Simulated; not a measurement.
# KHCs2Na2S2, PBE: a self-consistent calculation at fixed positions

Program: an electronic-structure code (development build), plane waves with its own PAW datasets. The cell is a stack of two films. It was generated, and needn't be a real material.

## Input

Lengths are in Å, energies in eV and positions fractional. Keys for the starting density, mixing and convergence are left out.

```yaml
crystal:
  lattice:
    - [5.186713, 0.072715, 0.042269]
    - [-0.061109, -4.436214, 0.109345]
    - [0.084713, -0.260763, 10.360416]
  atoms:
    - { symbol: K, position: [0.692837, 0.826749, 0.09659] }
    - { symbol: H, position: [0.196814, 0.811856, 0.09284] }
    - { symbol: Cs, position: [0.590772, 0.232263, 0.792409] }
    - { symbol: Cs, position: [0.126971, 0.735802, 0.581874] }
    - { symbol: Na, position: [0.112449, 0.241825, 0.325913] }
    - { symbol: Na, position: [0.596222, 0.741311, 0.329224] }
    - { symbol: S, position: [0.636532, 0.254352, 0.472975] }
    - { symbol: S, position: [0.094685, 0.76588, 0.892504] }
kpoints:
  mp_grid: { grid: [4, 4, 2], shift: [0.0, 0.5, 0.0] }
magnetization:
  spin_polarized: false
scf:
  occupations: { method: gaussian, width: 0.0709 }
  lower_state_search: "off"
hamiltonian:
  pseudopotentials: { kind: paw }
  xc: pbe
basis:
  ecutwfc: 420
```

## Result

- Free energy: -17675.1273 eV per cell, -2209.3909 eV per atom (its zero depends on the PAW datasets)
- Energy extrapolated to zero smearing: -17675.1273 eV per cell
- Valence electrons: 58
- k-points at the start of the run: 16
- Spin: not polarised

Electrons near each atom are the smooth valence density's integral over a sphere (radii in Å: K 1.40, H 0.66, Cs 1.40, Na 1.40, S 1.32). The spheres may overlap, only waves up to 11 Å⁻¹ are summed, and the values aren't ionic charges.

| Atom | Electrons |
|---|---|
| K 1 | 7.88 |
| H 2 | 0.51 |
| Cs 3 | 6.71 |
| Cs 4 | 6.71 |
| Na 5 | 8.25 |
| Na 6 | 8.40 |
| S 7 | 5.28 |
| S 8 | 5.20 |

Long-wave Fourier components of the smooth valence density, as its integral over the cell times exp(-iG·r), in electrons:

| h k l | d, Å | Re | Im |
|---|---|---|---|
| 0 0 1 | 10.350 | -6.35 | -6.23 |
| 1 0 0 | 5.185 | -2.54 | 4.76 |
| 0 0 2 | 5.175 | -2.51 | 9.92 |
| 1 0 1 | 4.668 | 3.71 | 5.15 |
| 1 0 -1 | 4.604 | -3.50 | 1.49 |
| 0 1 0 | 4.431 | 3.83 | 6.72 |
| 0 1 1 | 4.149 | 6.39 | 5.63 |
| 0 1 -1 | 4.001 | 0.91 | 8.09 |
| 1 0 2 | 3.695 | 4.46 | -0.10 |
| 1 0 -2 | 3.631 | 0.29 | 1.83 |
| 0 1 2 | 3.452 | 8.77 | 2.99 |
| 0 0 3 | 3.450 | 4.86 | -2.11 |
| 1 -1 0 | 3.417 | 2.87 | 3.77 |
| 1 1 0 | 3.322 | -4.07 | -0.33 |

This state isn't known to be the ground state.
